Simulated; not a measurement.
# H2Pd6O8, a composed functional: a self-consistent calculation at fixed positions

Program: an electronic-structure code (development build), plane waves with its own PAW datasets. The cell is a known structure type with other elements put in, then strained and with its atoms displaced. It was generated, and needn't be a real material.

## Input

Lengths are in Å, energies in eV and positions fractional. Keys for the starting density, mixing and convergence are left out.

```yaml
crystal:
  lattice:
    - [5.518856, -0.02063, -0.003531]
    - [-0.02063, 5.512249, 0.023503]
    - [-0.003531, 0.023503, 5.513276]
  atoms:
    - { symbol: H, position: [0.998227, 0.971708, 0.984945] }
    - { symbol: H, position: [0.534424, 0.544328, 0.505478] }
    - { symbol: Pd, position: [0.263234, 0.011826, 0.528214] }
    - { symbol: Pd, position: [0.514913, 0.791049, 0.992904] }
    - { symbol: Pd, position: [0.745554, 0.001611, 0.481183] }
    - { symbol: Pd, position: [0.502476, 0.221293, 0.995313] }
    - { symbol: Pd, position: [0.960662, 0.480564, 0.708797] }
    - { symbol: Pd, position: [0.99886, 0.489915, 0.226596] }
    - { symbol: O, position: [0.294365, 0.25789, 0.245188] }
    - { symbol: O, position: [0.259761, 0.794189, 0.750671] }
    - { symbol: O, position: [0.731378, 0.755488, 0.221855] }
    - { symbol: O, position: [0.761962, 0.274547, 0.754761] }
    - { symbol: O, position: [0.783497, 0.729432, 0.759506] }
    - { symbol: O, position: [0.785042, 0.248463, 0.258414] }
    - { symbol: O, position: [0.242039, 0.262577, 0.751155] }
    - { symbol: O, position: [0.261533, 0.761568, 0.258508] }
kpoints:
  mp_grid: { grid: [3, 3, 3], shift: [0.0, 0.5, 0.0] }
magnetization:
  spin_polarized: false
scf:
  occupations: { method: fermi_dirac }
  lower_state_search: "off"
hamiltonian:
  pseudopotentials: { kind: paw }
  xc: { exchange: slater, correlation: lda }
basis:
  ecutwfc: 420
```

## Result

- Free energy: -45517.2536 eV per cell, -2844.8284 eV per atom (its zero depends on the PAW datasets)
- Energy extrapolated to zero smearing: -45517.1227 eV per cell
- Valence electrons: 158
- k-points at the start of the run: 14
- Spin: not polarised

Electrons near each atom are the smooth valence density's integral over a sphere (radii in Å: H 0.66, Pd 1.40, O 0.95). The spheres may overlap, only waves up to 11 Å⁻¹ are summed, and the values aren't ionic charges.

| Atom | Electrons |
|---|---|
| H 1 | 0.36 |
| H 2 | 0.36 |
| Pd 3 | 18.38 |
| Pd 4 | 18.30 |
| Pd 5 | 17.75 |
| Pd 6 | 18.03 |
| Pd 7 | 19.05 |
| Pd 8 | 17.83 |
| O 9 | 5.67 |
| O 10 | 5.78 |
| O 11 | 5.74 |
| O 12 | 5.98 |
| O 13 | 5.77 |
| O 14 | 5.79 |
| O 15 | 5.71 |
| O 16 | 5.56 |

Long-wave Fourier components of the smooth valence density, as its integral over the cell times exp(-iG·r), in electrons:

| h k l | d, Å | Re | Im |
|---|---|---|---|
| 1 0 0 | 5.519 | -1.99 | 5.67 |
| 0 0 1 | 5.513 | -0.29 | 1.79 |
| 0 1 0 | 5.512 | 6.79 | -4.25 |
| 0 1 1 | 3.915 | -17.4 | 2.72 |
| 1 -1 0 | 3.915 | -31.5 | -2.63 |
| 1 0 -1 | 3.903 | -26.6 | 0.71 |
| 1 0 1 | 3.898 | -24.8 | 2.12 |
| 1 1 0 | 3.885 | -34.4 | -7.93 |
| 0 1 -1 | 3.881 | -18.9 | 1.23 |
| 1 -1 -1 | 3.202 | -9.39 | -0.06 |
| 1 1 1 | 3.184 | 4.05 | 1.70 |
| 1 -1 1 | 3.181 | 7.38 | 0.51 |
| 1 1 -1 | 3.168 | -12.9 | 1.66 |
| 2 0 0 | 2.759 | -9.98 | 9.92 |

This state isn't known to be the ground state.
